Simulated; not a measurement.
# F6HgCs3, PBE: a self-consistent calculation at fixed positions

Program: an electronic-structure code (development build), plane waves with its own PAW datasets. The cell is a known structure type with other elements put in, at an estimated volume. It was generated, and needn't be a real material.

## Input

Lengths are in Å, energies in eV and positions fractional. Keys for the starting density, mixing and convergence are left out.

```yaml
crystal:
  lattice:
    - [0.0, 6.819196, 0.0]
    - [6.819196, 0.0, 0.0]
    - [3.409598, 3.409598, -4.840725]
  atoms:
    - { symbol: F, position: [0.0, 0.29, 0.0] }
    - { symbol: F, position: [0.29, 0.0, 0.0] }
    - { symbol: F, position: [0.0, 0.71, 0.0] }
    - { symbol: F, position: [0.71, 0.0, 0.0] }
    - { symbol: Hg, position: [0.0, 0.0, 0.0] }
    - { symbol: F, position: [0.21, 0.21, 0.58] }
    - { symbol: F, position: [0.79, 0.79, 0.42] }
    - { symbol: Cs, position: [0.5, 0.5, 0.0] }
    - { symbol: Cs, position: [0.75, 0.25, 0.5] }
    - { symbol: Cs, position: [0.25, 0.75, 0.5] }
kpoints:
  mp_grid: { grid: [3, 3, 4], shift: [0.0, 0.0, 0.0] }
magnetization:
  spin_polarized: false
scf:
  occupations: { method: fermi_dirac }
  lower_state_search: "off"
hamiltonian:
  pseudopotentials: { kind: paw }
  xc: pbe
basis:
  ecutwfc: 420
```

## Result

- Free energy: -35678.0804 eV per cell, -3567.8080 eV per atom (its zero depends on the PAW datasets)
- Energy extrapolated to zero smearing: -35677.9942 eV per cell
- Valence electrons: 89
- k-points at the start of the run: 14
- Spin: not polarised

Electrons near each atom are the smooth valence density's integral over a sphere (radii in Å: F 0.96, Hg 1.40, Cs 1.40). The spheres may overlap, only waves up to 11 Å⁻¹ are summed, and the values aren't ionic charges.

| Atom | Electrons |
|---|---|
| F 1 | 6.73 |
| F 2 | 6.73 |
| F 3 | 6.73 |
| F 4 | 6.73 |
| Hg 5 | 19.32 |
| F 6 | 6.72 |
| F 7 | 6.72 |
| Cs 8 | 6.69 |
| Cs 9 | 6.71 |
| Cs 10 | 6.71 |

Long-wave Fourier components of the smooth valence density, as its integral over the cell times exp(-iG·r), in electrons:

| h k l | d, Å | Re | Im |
|---|---|---|---|
| 0 1 0 | 5.575 | 24.1 | 0.00 |
| 1 0 0 | 5.575 | 24.1 | 0.00 |
| 0 1 1 | 5.575 | 24.1 | 0.00 |
| 1 0 1 | 5.575 | 24.1 | 0.00 |
| 0 0 1 | 4.841 | 25.0 | 0.00 |
| 1 1 1 | 4.822 | 17.0 | 0.00 |
| 1 -1 0 | 4.822 | 17.0 | 0.00 |
| 1 1 0 | 3.416 | 8.72 | 0.00 |
| 1 1 2 | 3.416 | 8.72 | 0.00 |
| 1 -1 1 | 3.416 | 8.72 | 0.00 |
| 1 -1 -1 | 3.416 | 8.72 | 0.00 |
| 0 2 1 | 3.410 | 38.3 | 0.00 |
| 2 0 1 | 3.410 | 38.3 | 0.00 |
| 0 1 -1 | 2.917 | 9.97 | 0.00 |

This state isn't known to be the ground state.
